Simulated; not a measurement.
# RuLaO2, r2SCANh: a self-consistent calculation at fixed positions

Program: an electronic-structure code (development build), plane waves with its own PAW datasets. The cell is a known structure type with other elements put in, then strained and with its atoms displaced. It was generated, and needn't be a real material.

## Input

Lengths are in Å, energies in eV and positions fractional. Keys for the starting density, mixing and convergence are left out.

```yaml
crystal:
  lattice:
    - [1.533908, 2.759276, 0.129331]
    - [-1.629904, 2.814699, 0.047351]
    - [0.181313, -1.672194, 6.259156]
  atoms:
    - { symbol: Ru, position: [0.483173, 0.524246, 0.491843] }
    - { symbol: La, position: [0.02304, 0.965562, 0.007247] }
    - { symbol: O, position: [0.237822, 0.233438, 0.698719] }
    - { symbol: O, position: [0.764822, 0.803358, 0.283088] }
kpoints:
  mp_grid: { grid: [4, 4, 2], shift: [0, 0, 0] }
magnetization:
  spin_polarized: false
scf:
  occupations: { method: fermi_dirac }
hamiltonian:
  pseudopotentials: { kind: paw }
  xc: r2scanh
basis:
  ecutwfc: 500
```

## Result

The hybrid ran on the mesh above. Its free energy and density were then corrected to a 7×6×3 mesh, by adding the change that an r2SCAN run showed between the two meshes.

- Free energy: -13291.3605 eV per cell, -3322.8401 eV per atom (its zero depends on the PAW datasets)
- Valence electrons: 39
- k-points at the start of the run: 20
- Spin: not polarised

Electrons near each atom are the smooth valence density's integral over a sphere (radii in Å: Ru 1.40, La 1.40, O 0.95). The spheres may overlap, only waves up to 11 Å⁻¹ are summed, and the values aren't ionic charges.

| Atom | Electrons |
|---|---|
| Ru 1 | 14.85 |
| La 2 | 8.45 |
| O 3 | 5.65 |
| O 4 | 5.70 |

Long-wave Fourier components of the smooth valence density, as its integral over the cell times exp(-iG·r), in electrons:

| h k l | d, Å | Re | Im |
|---|---|---|---|
| 0 0 1 | 6.303 | -8.58 | -1.26 |
| 0 0 2 | 3.151 | 6.44 | -0.30 |
| 0 1 0 | 2.756 | -3.66 | 1.86 |
| 1 1 -1 | 2.728 | -5.80 | 1.32 |
| 1 1 0 | 2.715 | 4.13 | 0.83 |
| 1 0 0 | 2.706 | -4.76 | -1.39 |
| 0 1 -1 | 2.688 | 3.44 | 0.50 |
| 1 0 -1 | 2.551 | 3.20 | 0.67 |
| 1 0 1 | 2.426 | 17.1 | 1.09 |
| 0 1 1 | 2.389 | 16.5 | -0.74 |
| 1 1 -2 | 2.335 | 16.4 | -2.40 |
| 1 1 1 | 2.311 | -1.20 | -0.23 |
| 0 1 -2 | 2.261 | -2.83 | 1.94 |
| 1 0 -2 | 2.127 | -2.03 | -0.48 |

This state isn't known to be the ground state.
